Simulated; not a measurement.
# Sb2TeSe2, r2SCAN: a self-consistent calculation at fixed positions

Program: an electronic-structure code (development build), plane waves with its own PAW datasets. The cell is strained, with displaced atoms. It was generated, and needn't be a real material.

## Input

Lengths are in Å, energies in eV and positions fractional. Keys for the starting density, mixing and convergence are left out.

```yaml
crystal:
  lattice:
    - [2.039508, 3.673187, 0.131534]
    - [-2.09244, 3.703747, 0.110253]
    - [0.068524, -2.125208, 10.290258]
  atoms:
    - { symbol: Sb, position: [0.387494, 0.404393, 0.177993] }
    - { symbol: Sb, position: [0.593969, 0.594851, 0.796431] }
    - { symbol: Te, position: [0.196372, 0.218394, 0.621154] }
    - { symbol: Se, position: [0.786557, 0.763088, 0.334649] }
    - { symbol: Se, position: [0.009744, 0.993248, 0.983957] }
kpoints:
  mp_grid: { grid: [5, 5, 2], shift: [0.0, 0.5, 0.0] }
magnetization:
  spin_polarized: false
scf:
  occupations: { method: fermi_dirac }
  lower_state_search: "off"
hamiltonian:
  pseudopotentials: { kind: paw }
  xc: r2scan
basis:
  ecutwfc: 500
```

## Result

- Free energy: -30950.0830 eV per cell, -6190.0166 eV per atom (its zero depends on the PAW datasets)
- Energy extrapolated to zero smearing: -30950.0809 eV per cell
- Valence electrons: 78
- k-points at the start of the run: 26
- Spin: not polarised

Electrons near each atom are the smooth valence density's integral over a sphere (radii in Å: Sb 1.40, Te 1.40, Se 1.40). The spheres may overlap, only waves up to 11 Å⁻¹ are summed, and the values aren't ionic charges.

| Atom | Electrons |
|---|---|
| Sb 1 | 12.76 |
| Sb 2 | 12.84 |
| Te 3 | 14.01 |
| Se 4 | 14.85 |
| Se 5 | 14.91 |

Long-wave Fourier components of the smooth valence density, as the integral over the cell of the density times exp(-iG·r), in electrons:

| h k l | d, Å | Re | Im |
|---|---|---|---|
| 0 0 1 | 10.354 | 6.80 | -0.44 |
| 0 0 2 | 5.177 | -9.96 | -0.94 |
| 1 1 0 | 3.636 | -2.37 | -1.69 |
| 1 1 -1 | 3.629 | 2.14 | -2.54 |
| 0 1 0 | 3.611 | -1.38 | 1.93 |
| 1 0 0 | 3.573 | 2.40 | -0.05 |
| 0 1 -1 | 3.514 | -3.09 | -0.10 |
| 1 0 -1 | 3.458 | -3.65 | -0.73 |
| 0 0 3 | 3.451 | 13.0 | 6.94 |
| 0 1 1 | 3.315 | 10.7 | 2.28 |
| 1 0 1 | 3.303 | 8.13 | -0.51 |
| 1 1 1 | 3.262 | 48.3 | 8.94 |
| 1 1 -2 | 3.247 | 7.91 | -1.88 |
| 0 1 -2 | 3.102 | 47.3 | -9.30 |

This state isn't known to be the ground state.
